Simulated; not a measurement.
# Sn3P5Al3, PBE: a self-consistent calculation at fixed positions

Program: an electronic-structure code (development build), plane waves with its own PAW datasets. The cell is disordered. It was generated, and needn't be a real material.

## Input

Lengths are in Å, energies in eV and positions fractional. Keys for the starting density, mixing and convergence are left out.

```yaml
crystal:
  lattice:
    - [6.030253, 1.019334, -0.405601]
    - [-1.280496, 6.780026, -0.678684]
    - [-0.896574, 0.5407, 6.258672]
  atoms:
    - { symbol: Sn, position: [0.906257, 0.621861, 0.16188] }
    - { symbol: Sn, position: [0.013526, 0.564511, 0.669705] }
    - { symbol: Sn, position: [0.493839, 0.747844, 0.471067] }
    - { symbol: P, position: [0.817843, 0.202339, 0.107739] }
    - { symbol: P, position: [0.829325, 0.917574, 0.815561] }
    - { symbol: P, position: [0.378673, 0.542627, 0.052443] }
    - { symbol: Al, position: [0.577706, 0.375188, 0.732205] }
    - { symbol: Al, position: [0.186516, 0.175645, 0.833904] }
    - { symbol: Al, position: [0.232604, 0.301, 0.357983] }
    - { symbol: P, position: [0.502133, 0.919253, 0.047931] }
    - { symbol: P, position: [0.063199, 0.940519, 0.463998] }
kpoints:
  mp_grid: { grid: [3, 3, 3], shift: [0.0, 0.5, 0.5] }
magnetization:
  spin_polarized: false
scf:
  occupations: { method: fermi_dirac, width: 0.0434 }
  lower_state_search: "off"
hamiltonian:
  pseudopotentials: { kind: paw }
  xc: pbe
basis:
  ecutwfc: 420
```

## Result

- Free energy: -23459.3815 eV per cell, -2132.6710 eV per atom (its zero depends on the PAW datasets)
- Energy extrapolated to zero smearing: -23459.3621 eV per cell
- Valence electrons: 76
- k-points at the start of the run: 14
- Spin: not polarised

Electrons near each atom are the smooth valence density's integral over a sphere (radii in Å: Sn 1.40, P 1.39, Al 1.40). The spheres may overlap, only waves up to 11 Å⁻¹ are summed, and the values aren't ionic charges.

| Atom | Electrons |
|---|---|
| Sn 1 | 12.07 |
| Sn 2 | 12.14 |
| Sn 3 | 12.05 |
| P 4 | 4.12 |
| P 5 | 4.15 |
| P 6 | 4.20 |
| Al 7 | 1.77 |
| Al 8 | 1.74 |
| Al 9 | 1.75 |
| P 10 | 4.12 |
| P 11 | 4.14 |

Long-wave Fourier components of the smooth valence density, as its integral over the cell times exp(-iG·r), in electrons:

| h k l | d, Å | Re | Im |
|---|---|---|---|
| 0 1 0 | 6.932 | -13.4 | 22.9 |
| 0 0 1 | 6.230 | -3.51 | -1.88 |
| 1 0 0 | 6.017 | 9.42 | 5.08 |
| 1 0 -1 | 4.808 | 0.34 | 2.37 |
| 0 1 1 | 4.658 | 3.45 | -9.70 |
| 0 1 -1 | 4.609 | -2.99 | -8.24 |
| 1 -1 0 | 4.567 | -8.13 | 1.91 |
| 1 1 0 | 4.521 | -13.9 | -1.36 |
| 1 -1 -1 | 3.982 | 1.65 | -3.46 |
| 1 0 1 | 3.968 | 7.38 | 10.1 |
| 1 1 -1 | 3.921 | 4.67 | 9.31 |
| 0 2 0 | 3.466 | 0.68 | -12.1 |
| 1 -1 1 | 3.443 | -1.53 | -9.07 |
| 1 1 1 | 3.443 | -7.41 | 7.24 |

This state isn't known to be the ground state.
